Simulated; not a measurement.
# Ge2Br6Rb2, a composed functional: a self-consistent calculation at fixed positions

Program: an electronic-structure code (development build), plane waves with its own PAW datasets. The cell is a known structure type with other elements put in, then strained and with its atoms displaced. It was generated, and needn't be a real material.

## Input

Lengths are in Å, energies in eV and positions fractional. Keys for the starting density, mixing and convergence are left out.

```yaml
crystal:
  lattice:
    - [8.431049, 0.04553, 0.133187]
    - [0.039563, 7.296136, -0.050844]
    - [-1.629455, -0.05007, 5.747532]
  atoms:
    - { symbol: Ge, position: [0.125864, 0.220085, 0.083187] }
    - { symbol: Ge, position: [0.874195, 0.743587, 0.904544] }
    - { symbol: Br, position: [0.115894, 0.258852, 0.69181] }
    - { symbol: Br, position: [0.856733, 0.755103, 0.327394] }
    - { symbol: Br, position: [0.341655, 0.025163, 0.209648] }
    - { symbol: Br, position: [0.6833, 0.503801, 0.837904] }
    - { symbol: Br, position: [0.673216, 0.009697, 0.808799] }
    - { symbol: Br, position: [0.31567, 0.514906, 0.184369] }
    - { symbol: Rb, position: [0.702494, 0.279951, 0.336512] }
    - { symbol: Rb, position: [0.333293, 0.758105, 0.648788] }
kpoints:
  mp_grid: { grid: [3, 3, 3], shift: [0.0, 0.0, 0.5] }
magnetization:
  spin_polarized: false
scf:
  occupations: { method: fermi_dirac, width: 0.0864 }
  lower_state_search: "off"
hamiltonian:
  pseudopotentials: { kind: paw }
  xc: { exchange: r2scan, correlation: pbesol }
basis:
  ecutwfc: 500
```

## Result

- Free energy: -31991.8756 eV per cell, -3199.1876 eV per atom (its zero depends on the PAW datasets)
- Energy extrapolated to zero smearing: -31991.8756 eV per cell
- Valence electrons: 88
- k-points at the start of the run: 14
- Spin: not polarised

Electrons near each atom are the smooth valence density's integral over a sphere (radii in Å: Ge 1.40, Br 1.40, Rb 1.40). The spheres may overlap, only waves up to 11 Å⁻¹ are summed, and the values aren't ionic charges.

| Atom | Electrons |
|---|---|
| Ge 1 | 12.84 |
| Ge 2 | 12.66 |
| Br 3 | 6.17 |
| Br 4 | 6.12 |
| Br 5 | 6.22 |
| Br 6 | 6.19 |
| Br 7 | 6.14 |
| Br 8 | 6.13 |
| Rb 9 | 7.46 |
| Rb 10 | 7.47 |

Long-wave Fourier components of the smooth valence density, as the integral over the cell of the density times exp(-iG·r), in electrons:

| h k l | d, Å | Re | Im |
|---|---|---|---|
| 1 0 0 | 8.148 | 9.35 | 1.71 |
| 0 1 0 | 7.295 | 0.61 | -0.25 |
| 0 0 1 | 5.772 | 16.9 | 0.05 |
| 1 1 0 | 5.453 | -12.4 | -4.29 |
| 1 -1 0 | 5.417 | 13.0 | -1.08 |
| 1 0 -1 | 5.413 | 20.0 | -0.67 |
| 0 1 -1 | 4.558 | 13.8 | -1.22 |
| 0 1 1 | 4.495 | -13.1 | -1.63 |
| 1 1 -1 | 4.385 | -15.3 | 1.43 |
| 1 -1 -1 | 4.310 | 20.4 | -0.65 |
| 1 0 1 | 4.225 | 1.84 | 0.98 |
| 2 0 0 | 4.074 | -18.3 | 2.03 |
| 2 0 -1 | 3.824 | -1.43 | -5.31 |
| 1 -1 1 | 3.667 | 14.7 | -2.12 |

This state isn't known to be the ground state.
